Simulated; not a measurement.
# Pb2F2Te2, r2SCANh: a self-consistent calculation at fixed positions

Program: an electronic-structure code (development build), plane waves with its own PAW datasets. The cell is a known structure type with other elements put in, at an estimated volume. It was generated, and needn't be a real material.

## Input

Lengths are in Å, energies in eV and positions fractional. Keys for the starting density, mixing and convergence are left out.

```yaml
crystal:
  lattice:
    - [4.275108, 0.0, 0.0]
    - [0.0, 4.275108, 0.0]
    - [0.0, 0.0, 7.523658]
  atoms:
    - { symbol: Pb, position: [0.25, 0.25, 0.2055] }
    - { symbol: Pb, position: [0.75, 0.75, 0.7945] }
    - { symbol: F, position: [0.75, 0.25, 0.0] }
    - { symbol: F, position: [0.25, 0.75, 0.0] }
    - { symbol: Te, position: [0.25, 0.25, 0.6485] }
    - { symbol: Te, position: [0.75, 0.75, 0.3515] }
kpoints:
  mp_grid: { grid: [3, 3, 1], shift: [0, 0, 0] }
magnetization:
  spin_polarized: false
scf:
  occupations: { method: fermi_dirac }
hamiltonian:
  pseudopotentials: { kind: paw }
  xc: r2scanh
basis:
  ecutwfc: 500
```

## Result

The hybrid ran on the mesh above. Its free energy and density were then corrected to a 4×4×3 mesh, by adding the change that an r2SCAN run showed between the two meshes.

- Free energy: -39449.1694 eV per cell, -6574.8616 eV per atom (its zero depends on the PAW datasets)
- Valence electrons: 74
- k-points at the start of the run: 3
- Spin: not polarised

Electrons near each atom are the smooth valence density's integral over a sphere (radii in Å: Pb 1.40, F 0.96, Te 1.40). The spheres may overlap, only waves up to 11 Å⁻¹ are summed, and the values aren't ionic charges.

| Atom | Electrons |
|---|---|
| Pb 1 | 11.78 |
| Pb 2 | 11.78 |
| F 3 | 6.70 |
| F 4 | 6.70 |
| Te 5 | 14.02 |
| Te 6 | 14.02 |

Long-wave Fourier components of the smooth valence density, as its integral over the cell times exp(-iG·r), in electrons:

| h k l | d, Å | Re | Im |
|---|---|---|---|
| 0 0 1 | 7.524 | 3.14 | 0.00 |
| 0 0 2 | 3.762 | -9.67 | 0.00 |
| 0 1 1 | 3.717 | 0.49 | 0.00 |
| 0 1 -1 | 3.717 | -0.49 | 0.00 |
| 1 0 1 | 3.717 | 0.49 | 0.00 |
| 1 0 -1 | 3.717 | -0.49 | 0.00 |
| 1 1 0 | 3.023 | -22.6 | 0.00 |
| 1 -1 0 | 3.023 | 22.6 | 0.00 |
| 0 1 2 | 2.824 | -24.3 | 0.00 |
| 0 1 -2 | 2.824 | 24.3 | 0.00 |
| 1 0 2 | 2.824 | -24.3 | 0.00 |
| 1 0 -2 | 2.824 | 24.3 | 0.00 |
| 1 1 1 | 2.805 | 17.4 | 0.00 |
| 1 1 -1 | 2.805 | 17.4 | 0.00 |

This state isn't known to be the ground state.
